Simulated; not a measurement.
# VMoO2, RPBE: a self-consistent calculation at fixed positions

Program: an electronic-structure code (development build), plane waves with its own PAW datasets. The cell is a known structure type with other elements put in, at an estimated volume. It was generated, and needn't be a real material.

## Input

Lengths are in Å, energies in eV and positions fractional. Keys for the starting density, mixing and convergence are left out.

```yaml
crystal:
  lattice:
    - [1.42831947, 2.47392198, 0.0]
    - [-1.42831947, 2.47392198, 0.0]
    - [0.0, -1.64927802, 5.20300374]
  atoms:
    - { symbol: V, position: [0.5, 0.5, 0.5], spin: 2, spin_axis: [0.0, -0.30217, 0.95325] }
    - { symbol: Mo, position: [0.0, 0.0, 0.0], spin: -2, spin_axis: [0.0, -0.30217, 0.95325] }
    - { symbol: O, position: [0.235, 0.235, 0.705] }
    - { symbol: O, position: [0.765, 0.765, 0.295] }
kpoints:
  mp_grid: { grid: [7, 7, 4], shift: [0.0, 0.0, 0.0] }
magnetization:
  noncollinear: true
  spin_orbit: false
scf:
  occupations: { method: fermi_dirac }
hamiltonian:
  pseudopotentials: { kind: paw }
  xc: rpbe
basis:
  ecutwfc: 420
```

## Result

- Free energy: -9016.2848 eV per cell, -2254.0712 eV per atom (its zero depends on the PAW datasets)
- Energy extrapolated to zero smearing: -9016.2255 eV per cell
- Valence electrons: 39
- k-points at the start of the run: 60
- Spin: spinor wavefunctions
- Total spin moment of the cell: about (0.0, -0.9, 2.7) μB

Electrons near each atom are the smooth valence density's integral over a sphere (radii in Å: V 1.40, Mo 1.40, O 0.95). The spheres may overlap, only waves up to 11 Å⁻¹ are summed, and the values aren't ionic charges. The spin moments are the program's own, under a smooth weight round each atom that overlaps its neighbours', so an atom can show some of a neighbour's spin and they needn't add up to the total.

| Atom | Electrons | Spin moment (x, y, z), μB |
|---|---|---|
| V 1 | 13.56 | 0.00, -0.59, 1.85 |
| Mo 2 | 12.90 | 0.00, -0.12, 0.36 |
| O 3 | 5.87 | 0.00, -0.13, 0.42 |
| O 4 | 5.87 | 0.00, -0.13, 0.42 |

Long-wave Fourier components of the smooth valence density, as its integral over the cell times exp(-iG·r), in electrons:

| h k l | d, Å | Re | Im |
|---|---|---|---|
| 0 0 1 | 5.203 | -2.71 | 0.00 |
| 0 0 2 | 2.602 | 7.63 | 0.00 |
| 0 1 0 | 2.443 | -0.47 | 0.00 |
| 1 0 0 | 2.443 | -0.47 | 0.00 |
| 1 1 -1 | 2.443 | -0.47 | 0.00 |
| 0 1 -1 | 2.358 | 5.46 | 0.00 |
| 1 0 -1 | 2.358 | 5.46 | 0.00 |
| 1 1 0 | 2.358 | 5.46 | 0.00 |
| 0 1 1 | 2.089 | 16.7 | 0.00 |
| 1 0 1 | 2.089 | 16.7 | 0.00 |
| 1 1 -2 | 2.089 | 16.7 | 0.00 |
| 0 1 -2 | 1.939 | 1.27 | 0.00 |
| 1 0 -2 | 1.939 | 1.27 | 0.00 |
| 1 1 1 | 1.939 | 1.27 | 0.00 |

This state isn't known to be the ground state.
